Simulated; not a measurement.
# Tm3Sb7Fe2, a composed functional: a self-consistent calculation at fixed positions

Program: an electronic-structure code (development build), plane waves with its own PAW datasets. The cell is a known structure type with other elements put in, at an estimated volume. It was generated, and needn't be a real material.

## Input

Lengths are in Å, energies in eV and positions fractional. Keys for the starting density, mixing and convergence are left out.

```yaml
crystal:
  lattice:
    - [4.617217, 0.0, 0.0]
    - [2.308608, -13.841899, 0.0]
    - [0.0, 0.0, -4.605138]
  atoms:
    - { symbol: Tm, position: [0.0, 0.0, 0.0] }
    - { symbol: Tm, position: [0.3164, 0.3672, 0.5] }
    - { symbol: Tm, position: [0.6836, 0.6328, 0.5] }
    - { symbol: Sb, position: [0.5, 0.0, 0.5] }
    - { symbol: Sb, position: [0.2207, 0.5586, 0.0] }
    - { symbol: Sb, position: [0.7793, 0.4414, 0.0] }
    - { symbol: Sb, position: [0.41286, 0.17428, 0.0] }
    - { symbol: Sb, position: [0.58714, 0.82572, 0.0] }
    - { symbol: Sb, position: [0.08727, 0.82546, 0.5] }
    - { symbol: Sb, position: [0.91273, 0.17454, 0.5] }
    - { symbol: Fe, position: [0.12817, 0.74366, 0.0] }
    - { symbol: Fe, position: [0.87183, 0.25634, 0.0] }
kpoints:
  mp_grid: { grid: [4, 2, 4], shift: [0.5, 0.5, 0.0] }
magnetization:
  spin_polarized: false
scf:
  occupations: { method: fermi_dirac, width: 0.0664 }
  lower_state_search: "off"
hamiltonian:
  pseudopotentials: { kind: paw }
  xc: { exchange: pbe, correlation: lyp }
basis:
  ecutwfc: 420
```

## Result

- Free energy: -93031.9872 eV per cell, -7752.6656 eV per atom (its zero depends on the PAW datasets)
- Energy extrapolated to zero smearing: -93031.6577 eV per cell
- Valence electrons: 206
- k-points at the start of the run: 12
- Spin: not polarised

Electrons near each atom are the smooth valence density's integral over a sphere (radii in Å: Tm 1.40, Sb 1.40, Fe 1.40). The spheres may overlap, only waves up to 11 Å⁻¹ are summed, and the values aren't ionic charges.

| Atom | Electrons |
|---|---|
| Tm 1 | 20.92 |
| Tm 2 | 20.80 |
| Tm 3 | 20.80 |
| Sb 4 | 13.15 |
| Sb 5 | 13.25 |
| Sb 6 | 13.25 |
| Sb 7 | 13.19 |
| Sb 8 | 13.19 |
| Sb 9 | 13.17 |
| Sb 10 | 13.17 |
| Fe 11 | 15.85 |
| Fe 12 | 15.85 |

Long-wave Fourier components of the smooth valence density, as its integral over the cell times exp(-iG·r), in electrons:

| h k l | d, Å | Re | Im |
|---|---|---|---|
| 0 1 0 | 13.842 | 5.05 | 0.00 |
| 0 2 0 | 6.921 | -10.9 | 0.00 |
| 0 3 0 | 4.614 | 8.09 | 0.00 |
| 0 0 1 | 4.605 | 20.3 | 0.00 |
| 1 0 0 | 4.554 | 15.3 | 0.00 |
| 1 1 0 | 4.554 | 15.3 | 0.00 |
| 0 1 1 | 4.370 | 10.1 | 0.00 |
| 0 1 -1 | 4.370 | 10.1 | 0.00 |
| 1 2 0 | 4.129 | 10.4 | 0.00 |
| 1 -1 0 | 4.129 | 10.4 | 0.00 |
| 0 2 1 | 3.834 | 0.55 | 0.00 |
| 0 2 -1 | 3.834 | 0.55 | 0.00 |
| 1 3 0 | 3.546 | -22.7 | 0.00 |
| 1 -2 0 | 3.546 | -22.7 | 0.00 |

This state isn't known to be the ground state.
